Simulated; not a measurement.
# La2CuBrO2, r2SCAN: a self-consistent calculation at fixed positions

Program: an electronic-structure code (development build), plane waves with its own PAW datasets. The cell is a known structure type with other elements put in, then strained and with its atoms displaced. It was generated, and needn't be a real material.

## Input

Lengths are in Å, energies in eV and positions fractional. Keys for the starting density, mixing and convergence are left out.

```yaml
crystal:
  lattice:
    - [2.036557, 3.493676, -0.008193]
    - [-2.005272, 3.475614, -0.002766]
    - [-2.028519, 1.137568, 9.393274]
  atoms:
    - { symbol: La, position: [0.728467, 0.522168, 0.243925] }
    - { symbol: La, position: [0.25291, 0.488764, 0.767732] }
    - { symbol: Cu, position: [0.50605, 0.01255, 0.510424], spin: 1.0 }
    - { symbol: Br, position: [0.976806, 0.044654, 0.005178] }
    - { symbol: O, position: [0.418463, 0.121339, 0.312211] }
    - { symbol: O, position: [0.559808, 0.89159, 0.695373] }
kpoints:
  mp_grid: { grid: [5, 5, 2], shift: [0.0, 0.5, 0.5] }
magnetization:
  spin_polarized: true
scf:
  occupations: { method: fermi_dirac, width: 0.0433 }
hamiltonian:
  pseudopotentials: { kind: paw }
  xc: r2scan
basis:
  ecutwfc: 500
```

## Result

- Free energy: -23097.9960 eV per cell, -3849.6660 eV per atom (its zero depends on the PAW datasets)
- Energy extrapolated to zero smearing: -23097.9819 eV per cell
- Valence electrons: 60
- k-points at the start of the run: 25
- Spin: collinear
- Total spin moment of the cell: about -0.3 μB

Electrons near each atom are the smooth valence density's integral over a sphere (radii in Å: La 1.40, Cu 1.40, Br 1.40, O 0.95). The spheres may overlap, only waves up to 11 Å⁻¹ are summed, and the values aren't ionic charges. The spin moments are the program's own, from other spheres that don't overlap.

| Atom | Electrons | Spin moment, μB |
|---|---|---|
| La 1 | 8.22 | -0.04 |
| La 2 | 8.23 | -0.05 |
| Cu 3 | 19.18 | 0.01 |
| Br 4 | 6.20 | -0.01 |
| O 5 | 5.73 | 0.00 |
| O 6 | 5.79 | 0.00 |

Long-wave Fourier components of the smooth valence density, as its integral over the cell times exp(-iG·r), in electrons:

| h k l | d, Å | Re | Im |
|---|---|---|---|
| 0 0 1 | 9.392 | -14.9 | 1.05 |
| 0 0 2 | 4.696 | 0.01 | -1.14 |
| 1 0 0 | 3.481 | -21.4 | 0.46 |
| 1 1 0 | 3.459 | -21.4 | 1.05 |
| 0 1 1 | 3.457 | -20.1 | 1.61 |
| 1 0 -1 | 3.409 | 16.0 | 0.77 |
| 0 1 0 | 3.380 | 16.2 | -2.15 |
| 1 1 1 | 3.380 | 14.6 | -3.22 |
| 1 0 1 | 3.137 | 25.6 | -1.02 |
| 0 0 3 | 3.131 | -5.32 | 2.25 |
| 1 1 -1 | 3.127 | 27.1 | -0.53 |
| 0 1 2 | 3.123 | 24.7 | -4.94 |
| 1 0 -2 | 2.985 | -8.70 | -0.41 |
| 0 1 -1 | 2.962 | -9.91 | -0.56 |

This state isn't known to be the ground state.
